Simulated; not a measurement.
# Cr8Ta4, PBE: a self-consistent calculation at fixed positions

Program: an electronic-structure code (development build), plane waves with its own PAW datasets. The cell is a slab in vacuum. It was generated, and needn't be a real material.

## Input

Lengths are in Å, energies in eV and positions fractional. Keys for the starting density, mixing and convergence are left out.

```yaml
crystal:
  lattice:
    - [9.730481, 0.0, 0.0]
    - [-1.404154, -4.779559, 0.0]
    - [0.0, 0.0, 20.50903255]
  atoms:
    - { symbol: Cr, position: [0.828769, 0.722056, 0.48576241], spin: 3.0 }
    - { symbol: Cr, position: [0.265331, 0.137773, 0.42114688], spin: 3.0 }
    - { symbol: Cr, position: [0.940937, 0.001287, 0.57417666], spin: 3.0 }
    - { symbol: Cr, position: [0.378236, 0.984612, 0.51227983], spin: 3.0 }
    - { symbol: Cr, position: [0.938449, 0.510743, 0.56821942], spin: 3.0 }
    - { symbol: Cr, position: [0.252303, 0.635476, 0.41445153], spin: 3.0 }
    - { symbol: Ta, position: [0.985446, 0.287794, 0.44412824] }
    - { symbol: Ta, position: [0.511166, 0.551084, 0.47549004] }
    - { symbol: Ta, position: [0.690946, 0.124933, 0.51728002] }
    - { symbol: Ta, position: [0.230577, 0.427534, 0.54097464] }
    - { symbol: Cr, position: [0.095282, 0.833809, 0.49413612], spin: 3.0 }
    - { symbol: Cr, position: [0.707744, 0.643362, 0.58554847], spin: 3.0 }
kpoints:
  mp_grid: { grid: [2, 4, 1], shift: [0.0, 0.5, 0.0] }
magnetization:
  spin_polarized: true
scf:
  occupations: { method: fermi_dirac, width: 0.0335 }
hamiltonian:
  pseudopotentials: { kind: paw }
  xc: pbe
efield:
  axis: 3
  dipole_correction: true
basis:
  ecutwfc: 420
```

## Result

- Free energy: -66731.7330 eV per cell, -5560.9777 eV per atom (its zero depends on the PAW datasets)
- Energy extrapolated to zero smearing: -66731.7021 eV per cell
- Valence electrons: 164
- k-points at the start of the run: 4
- Spin: collinear
- Total spin moment of the cell: about 3.9 μB

Electrons near each atom are the smooth valence density's integral over a sphere (radii in Å: Cr 1.40, Ta 1.40). The spheres may overlap, only waves up to 11 Å⁻¹ are summed, and the values aren't ionic charges. The spin moments are the program's own, from other spheres that don't overlap.

| Atom | Electrons | Spin moment, μB |
|---|---|---|
| Cr 1 | 13.63 | -1.72 |
| Cr 2 | 13.40 | -2.23 |
| Cr 3 | 13.48 | 2.14 |
| Cr 4 | 13.28 | 2.25 |
| Cr 5 | 13.55 | -2.12 |
| Cr 6 | 13.32 | 2.53 |
| Ta 7 | 10.94 | 0.03 |
| Ta 8 | 10.94 | -0.40 |
| Ta 9 | 10.97 | -0.06 |
| Ta 10 | 10.96 | -0.25 |
| Cr 11 | 13.65 | 0.83 |
| Cr 12 | 13.29 | 2.36 |

Long-wave Fourier components of the smooth valence density, as its integral over the cell times exp(-iG·r), in electrons:

| h k l | d, Å | Re | Im |
|---|---|---|---|
| 0 0 1 | 20.509 | -152 | 3.00 |
| 0 0 2 | 10.255 | 120 | -5.46 |
| 1 0 0 | 9.336 | 24.6 | -7.65 |
| 1 0 1 | 8.497 | -42.0 | 12.3 |
| 1 0 -1 | 8.497 | -2.09 | 1.11 |
| 1 0 2 | 6.904 | 48.3 | -13.7 |
| 1 0 -2 | 6.904 | -18.2 | 5.44 |
| 0 0 3 | 6.836 | -77.9 | 6.95 |
| 1 0 3 | 5.516 | -41.4 | 11.8 |
| 1 0 -3 | 5.516 | 30.2 | -10.1 |
| 0 0 4 | 5.127 | 36.3 | -7.20 |
| 1 -1 0 | 4.844 | 10.1 | -7.90 |
| 0 1 0 | 4.780 | -4.89 | 15.4 |
| 1 -1 1 | 4.715 | -5.88 | 12.7 |

This state isn't known to be the ground state.
